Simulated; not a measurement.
# Zn3Y, a composed functional: a self-consistent calculation at fixed positions

Program: an electronic-structure code (development build), plane waves with its own PAW datasets. The cell is a known structure type with other elements put in, at an estimated volume, with no exact symmetry. It was generated, and needn't be a real material.

## Input

Lengths are in Å, energies in eV and positions fractional. Keys for the starting density, mixing and convergence are left out.

```yaml
crystal:
  lattice:
    - [4.02046796, 0.05778349, -0.01687537]
    - [0.05778349, 4.01857309, -0.02550755]
    - [-0.01687537, -0.02550755, 3.93416217]
  atoms:
    - { symbol: Zn, position: [0.003769, 0.466924, 0.503905] }
    - { symbol: Zn, position: [0.571749, 0.932357, 0.557747] }
    - { symbol: Zn, position: [0.492608, 0.539902, 0.024574] }
    - { symbol: "Y", position: [0.018523, 0.971068, 0.968431] }
kpoints:
  mp_grid: { grid: [5, 5, 5], shift: [0.0, 0.0, 0.5] }
magnetization:
  spin_polarized: false
scf:
  occupations: { method: gaussian, width: 0.0234 }
  lower_state_search: "off"
hamiltonian:
  pseudopotentials: { kind: paw }
  xc: { exchange: b88, correlation: pbe }
basis:
  ecutwfc: 420
```

## Result

- Free energy: -13846.2082 eV per cell, -3461.5520 eV per atom (its zero depends on the PAW datasets)
- Energy extrapolated to zero smearing: -13846.2073 eV per cell
- Valence electrons: 47
- k-points at the start of the run: 63
- Spin: not polarised

Electrons near each atom are the smooth valence density's integral over a sphere (radii in Å: Zn 1.40, Y 1.40). The spheres may overlap, only waves up to 11 Å⁻¹ are summed, and the values aren't ionic charges.

| Atom | Electrons |
|---|---|
| Zn 1 | 11.44 |
| Zn 2 | 11.60 |
| Zn 3 | 11.47 |
| Y 4 | 9.32 |

Long-wave Fourier components of the smooth valence density, as its integral over the cell times exp(-iG·r), in electrons:

| h k l | d, Å | Re | Im |
|---|---|---|---|
| 1 0 0 | 4.019 | -1.66 | 2.73 |
| 0 1 0 | 4.017 | -3.08 | 5.70 |
| 0 0 1 | 3.934 | -2.27 | 3.57 |
| 1 1 0 | 2.883 | -3.28 | -2.62 |
| 0 1 -1 | 2.829 | -1.01 | -3.16 |
| 1 0 -1 | 2.823 | -3.37 | -3.88 |
| 1 -1 0 | 2.801 | -0.69 | 9.09 |
| 1 0 1 | 2.800 | -5.79 | -4.28 |
| 0 1 1 | 2.793 | -3.08 | 6.00 |
| 1 1 -1 | 2.342 | 24.6 | 2.99 |
| 1 1 1 | 2.309 | 23.7 | -3.18 |
| 1 -1 1 | 2.285 | 19.6 | -7.77 |
| 1 -1 -1 | 2.279 | 22.4 | -3.48 |
| 2 0 0 | 2.010 | 19.5 | -5.36 |

This state isn't known to be the ground state.
